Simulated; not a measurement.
# Au2Ir4Eu2, PBE +U: a self-consistent calculation at fixed positions

Program: an electronic-structure code (development build), plane waves with its own PAW datasets. The cell is a known structure type with other elements put in, at an estimated volume. It was generated, and needn't be a real material.

## Input

Lengths are in Å, energies in eV and positions fractional. Keys for the starting density, mixing and convergence are left out.

```yaml
crystal:
  lattice:
    - [4.02319497, 0.0, 0.0]
    - [0.0, 4.02319497, 0.0]
    - [0.0, 0.0, 9.46121983]
  atoms:
    - { symbol: Au, position: [0.75, 0.25, 0.0] }
    - { symbol: Au, position: [0.25, 0.75, 0.0] }
    - { symbol: Ir, position: [0.25, 0.25, 0.1694] }
    - { symbol: Ir, position: [0.75, 0.75, 0.8306] }
    - { symbol: Eu, position: [0.25, 0.25, 0.75315] }
    - { symbol: Eu, position: [0.75, 0.75, 0.24685] }
    - { symbol: Ir, position: [0.75, 0.25, 0.5] }
    - { symbol: Ir, position: [0.25, 0.75, 0.5] }
kpoints:
  mp_grid: { grid: [5, 5, 2], shift: [0.5, 0.5, 0.5] }
magnetization:
  spin_polarized: true
scf:
  occupations: { method: fermi_dirac }
hamiltonian:
  pseudopotentials: { kind: paw }
  xc: pbe
  hubbard:
    projectors: all-electron-ortho-atomic
    sites:
      - { species: Eu, l: f, u_eff: 5.18 }
      - { species: Ir, l: d, u_eff: 0.83 }
basis:
  ecutwfc: 420
```

## Result

- Free energy: -91564.6998 eV per cell, -11445.5875 eV per atom (its zero depends on the PAW datasets)
- Energy extrapolated to zero smearing: -91564.5302 eV per cell
- Valence electrons: 140
- k-points at the start of the run: 6
- Spin: collinear
- Total spin moment of the cell: about 10.7 μB

Electrons near each atom are the smooth valence density's integral over a sphere (radii in Å: Au 1.40, Ir 1.40, Eu 1.40). The spheres may overlap, only waves up to 11 Å⁻¹ are summed, and the values aren't ionic charges. The spin moments are the program's own, from other spheres that don't overlap.

| Atom | Electrons | Spin moment, μB |
|---|---|---|
| Au 1 | 18.28 | -0.08 |
| Au 2 | 18.28 | -0.08 |
| Ir 3 | 16.16 | -0.42 |
| Ir 4 | 16.16 | -0.42 |
| Eu 5 | 15.04 | 6.70 |
| Eu 6 | 15.04 | 6.70 |
| Ir 7 | 15.65 | -0.99 |
| Ir 8 | 15.65 | -0.99 |

Long-wave Fourier components of the smooth valence density, as its integral over the cell times exp(-iG·r), in electrons:

| h k l | d, Å | Re | Im |
|---|---|---|---|
| 0 0 1 | 9.461 | 20.1 | 0.00 |
| 0 0 2 | 4.731 | 17.2 | 0.00 |
| 0 1 1 | 3.702 | 2.15 | 0.00 |
| 0 1 -1 | 3.702 | -2.15 | 0.00 |
| 1 0 1 | 3.702 | 2.15 | 0.00 |
| 1 0 -1 | 3.702 | -2.15 | 0.00 |
| 0 0 3 | 3.154 | -18.6 | 0.00 |
| 0 1 2 | 3.065 | -16.5 | 0.00 |
| 0 1 -2 | 3.065 | 16.5 | 0.00 |
| 1 0 2 | 3.065 | -16.5 | 0.00 |
| 1 0 -2 | 3.065 | 16.5 | 0.00 |
| 1 1 0 | 2.845 | 3.57 | 0.00 |
| 1 -1 0 | 2.845 | -3.57 | 0.00 |
| 1 1 1 | 2.724 | -5.70 | 0.00 |

This state isn't known to be the ground state.
